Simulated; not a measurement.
# Ba2Au2Os2, r2SCAN: a self-consistent calculation at fixed positions

Program: an electronic-structure code (development build), plane waves with its own PAW datasets. The cell is disordered. It was generated, and needn't be a real material.

## Input

Lengths are in Å, energies in eV and positions fractional. Keys for the starting density, mixing and convergence are left out.

```yaml
crystal:
  lattice:
    - [5.56866, -0.107493, -0.308841]
    - [0.300322, 5.438354, -0.472368]
    - [0.273443, 0.108423, 5.378957]
  atoms:
    - { symbol: Ba, position: [0.581704, 0.527988, 0.703617] }
    - { symbol: Ba, position: [0.191335, 0.036832, 0.58197] }
    - { symbol: Au, position: [0.426991, 0.296364, 0.171721] }
    - { symbol: Au, position: [0.692814, 0.917895, 0.35596] }
    - { symbol: Os, position: [0.029663, 0.53683, 0.352361] }
    - { symbol: Os, position: [0.880064, 0.179995, 0.032565] }
kpoints:
  mp_grid: { grid: [3, 4, 4], shift: [0.5, 0.5, 0.5] }
magnetization:
  spin_polarized: false
scf:
  occupations: { method: fermi_dirac }
  lower_state_search: "off"
hamiltonian:
  pseudopotentials: { kind: paw }
  xc: r2scan
basis:
  ecutwfc: 500
```

## Result

- Free energy: -61045.7778 eV per cell, -10174.2963 eV per atom (its zero depends on the PAW datasets)
- Energy extrapolated to zero smearing: -61045.6345 eV per cell
- Valence electrons: 90
- k-points at the start of the run: 24
- Spin: not polarised

Electrons near each atom are the smooth valence density's integral over a sphere (radii in Å: Ba 1.40, Au 1.40, Os 1.40). The spheres may overlap, only waves up to 11 Å⁻¹ are summed, and the values aren't ionic charges.

| Atom | Electrons |
|---|---|
| Ba 1 | 7.47 |
| Ba 2 | 7.51 |
| Au 3 | 17.98 |
| Au 4 | 18.00 |
| Os 5 | 14.65 |
| Os 6 | 14.67 |

Long-wave Fourier components of the smooth valence density, as its integral over the cell times exp(-iG·r), in electrons:

| h k l | d, Å | Re | Im |
|---|---|---|---|
| 1 0 0 | 5.574 | -0.85 | 11.7 |
| 0 1 0 | 5.452 | 1.98 | -17.0 |
| 0 0 1 | 5.376 | -5.27 | -30.6 |
| 1 1 0 | 3.978 | -8.50 | 15.2 |
| 0 1 -1 | 3.955 | 5.62 | -21.1 |
| 1 0 -1 | 3.874 | -6.43 | -0.25 |
| 1 0 1 | 3.865 | 2.77 | 2.33 |
| 1 -1 0 | 3.821 | 4.46 | 8.02 |
| 0 1 1 | 3.712 | -7.44 | -21.5 |
| 1 1 -1 | 3.274 | -5.93 | -18.9 |
| 1 -1 1 | 3.179 | 8.52 | 4.04 |
| 1 1 1 | 3.127 | 40.5 | 16.2 |
| 1 -1 -1 | 3.054 | -2.88 | -3.37 |
| 2 0 0 | 2.787 | 6.09 | 2.34 |

This state isn't known to be the ground state.
